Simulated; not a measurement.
# SrCl2, PBE: a self-consistent calculation at fixed positions

Program: an electronic-structure code (development build), plane waves with its own PAW datasets. The system is an isolated atom, molecule or cluster in a periodic box.

## Input

Lengths are in Å, energies in eV and positions fractional. Keys for the starting density, mixing and convergence are left out.

```yaml
crystal:
  lattice:
    - [8.307011, 0.0, 0.0]
    - [0.0, 12.027083, 0.0]
    - [0.0, 0.0, 9.821778]
  atoms:
    - { symbol: Sr, position: [0.454122674, 0.541381786, 0.384085453] }
    - { symbol: Cl, position: [0.545877326, 0.686341054, 0.615914547] }
    - { symbol: Cl, position: [0.543441841, 0.313658946, 0.437820923] }
kpoints:
  mp_grid: { grid: [1, 1, 1], shift: [0.0, 0.0, 0.0] }
magnetization:
  spin_polarized: false
scf:
  occupations: { method: fermi_dirac, width: 0.0946 }
  lower_state_search: "off"
hamiltonian:
  pseudopotentials: { kind: paw }
  xc: pbe
basis:
  ecutwfc: 420
```

## Result

- Free energy: -5707.1250 eV per cell, -1902.3750 eV per atom (its zero depends on the PAW datasets)
- Energy extrapolated to zero smearing: -5707.1250 eV per cell
- Valence electrons: 24
- k-points at the start of the run: 1
- Spin: not polarised

Electrons near each atom are the smooth valence density's integral over a sphere (radii in Å: Sr 1.40, Cl 1.28). The spheres may overlap, only waves up to 11 Å⁻¹ are summed, and the values aren't ionic charges.

| Atom | Electrons |
|---|---|
| Sr 1 | 7.90 |
| Cl 2 | 6.13 |
| Cl 3 | 6.14 |

Long-wave Fourier components of the smooth valence density, as its integral over the cell times exp(-iG·r), in electrons:

| h k l | d, Å | Re | Im |
|---|---|---|---|
| 0 1 0 | 12.027 | -13.8 | 2.13 |
| 0 0 1 | 9.822 | -18.0 | -3.43 |
| 1 0 0 | 8.307 | -20.9 | 1.52 |
| 0 1 1 | 7.607 | 4.98 | 3.75 |
| 0 1 -1 | 7.607 | 15.3 | -4.75 |
| 1 1 0 | 6.835 | 12.6 | -1.23 |
| 1 -1 0 | 6.835 | 11.6 | 2.50 |
| 1 0 1 | 6.343 | 13.8 | 1.76 |
| 1 0 -1 | 6.343 | 17.6 | -4.44 |
| 0 2 0 | 6.013 | -2.24 | -3.53 |
| 1 1 1 | 5.610 | -3.54 | -5.64 |
| 1 1 -1 | 5.610 | -15.4 | 5.83 |
| 1 -1 1 | 5.610 | -11.3 | -2.65 |
| 1 -1 -1 | 5.610 | -5.40 | 1.09 |

This state isn't known to be the ground state.
